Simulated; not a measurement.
# VF3Hg, r2SCAN +U: a self-consistent calculation at fixed positions

Program: an electronic-structure code (development build), plane waves with its own PAW datasets. The cell is a known structure type with other elements put in, at an estimated volume. It was generated, and needn't be a real material.

## Input

Lengths are in Å, energies in eV and positions fractional. Keys for the starting density, mixing and convergence are left out.

```yaml
crystal:
  lattice:
    - [3.976319, 0.0, 0.0]
    - [0.0, 3.976319, 0.0]
    - [0.0, 0.0, 3.976319]
  atoms:
    - { symbol: V, position: [0.5, 0.5, 0.5] }
    - { symbol: F, position: [0.5, 0.5, 0.0] }
    - { symbol: F, position: [0.0, 0.5, 0.5] }
    - { symbol: F, position: [0.5, 0.0, 0.5] }
    - { symbol: Hg, position: [0.0, 0.0, 0.0] }
kpoints:
  mp_grid: { grid: [5, 5, 5], shift: [0.5, 0.5, 0.5] }
magnetization:
  spin_polarized: false
scf:
  occupations: { method: fermi_dirac }
  lower_state_search: "off"
hamiltonian:
  pseudopotentials: { kind: paw }
  xc: r2scan
  hubbard:
    projectors: all-electron-ortho-atomic
    sites: [{ species: V, l: d, u_eff: 2.7 }]
basis:
  ecutwfc: 500
```

## Result

- Free energy: -19172.6461 eV per cell, -3834.5292 eV per atom (its zero depends on the PAW datasets)
- Energy extrapolated to zero smearing: -19172.5291 eV per cell
- Valence electrons: 54
- k-points at the start of the run: 10
- Spin: not polarised

Electrons near each atom are the smooth valence density's integral over a sphere (radii in Å: V 1.40, F 0.96, Hg 1.40). The spheres may overlap, only waves up to 11 Å⁻¹ are summed, and the values aren't ionic charges.

| Atom | Electrons |
|---|---|
| V 1 | 12.49 |
| F 2 | 6.77 |
| F 3 | 6.77 |
| F 4 | 6.77 |
| Hg 5 | 18.61 |

Eigenvalues of the Hubbard occupation matrices (for one spin):

- V 1 3d: 0.14 0.14 0.44 0.44 0.44

Long-wave Fourier components of the smooth valence density, as its integral over the cell times exp(-iG·r), in electrons:

| h k l | d, Å | Re | Im |
|---|---|---|---|
| 0 0 1 | 3.976 | -0.48 | 0.00 |
| 0 1 0 | 3.976 | -0.48 | 0.00 |
| 1 0 0 | 3.976 | -0.48 | 0.00 |
| 0 1 1 | 2.812 | 14.4 | 0.00 |
| 0 1 -1 | 2.812 | 14.4 | 0.00 |
| 1 0 1 | 2.812 | 14.4 | 0.00 |
| 1 0 -1 | 2.812 | 14.4 | 0.00 |
| 1 1 0 | 2.812 | 14.4 | 0.00 |
| 1 -1 0 | 2.812 | 14.4 | 0.00 |
| 1 1 1 | 2.296 | 16.6 | 0.00 |
| 1 1 -1 | 2.296 | 16.6 | 0.00 |
| 1 -1 1 | 2.296 | 16.6 | 0.00 |
| 1 -1 -1 | 2.296 | 16.6 | 0.00 |
| 0 0 2 | 1.988 | 25.4 | 0.00 |

A later search on this cell and these settings reached a state 92 meV per atom lower, so the state above isn't the ground state.
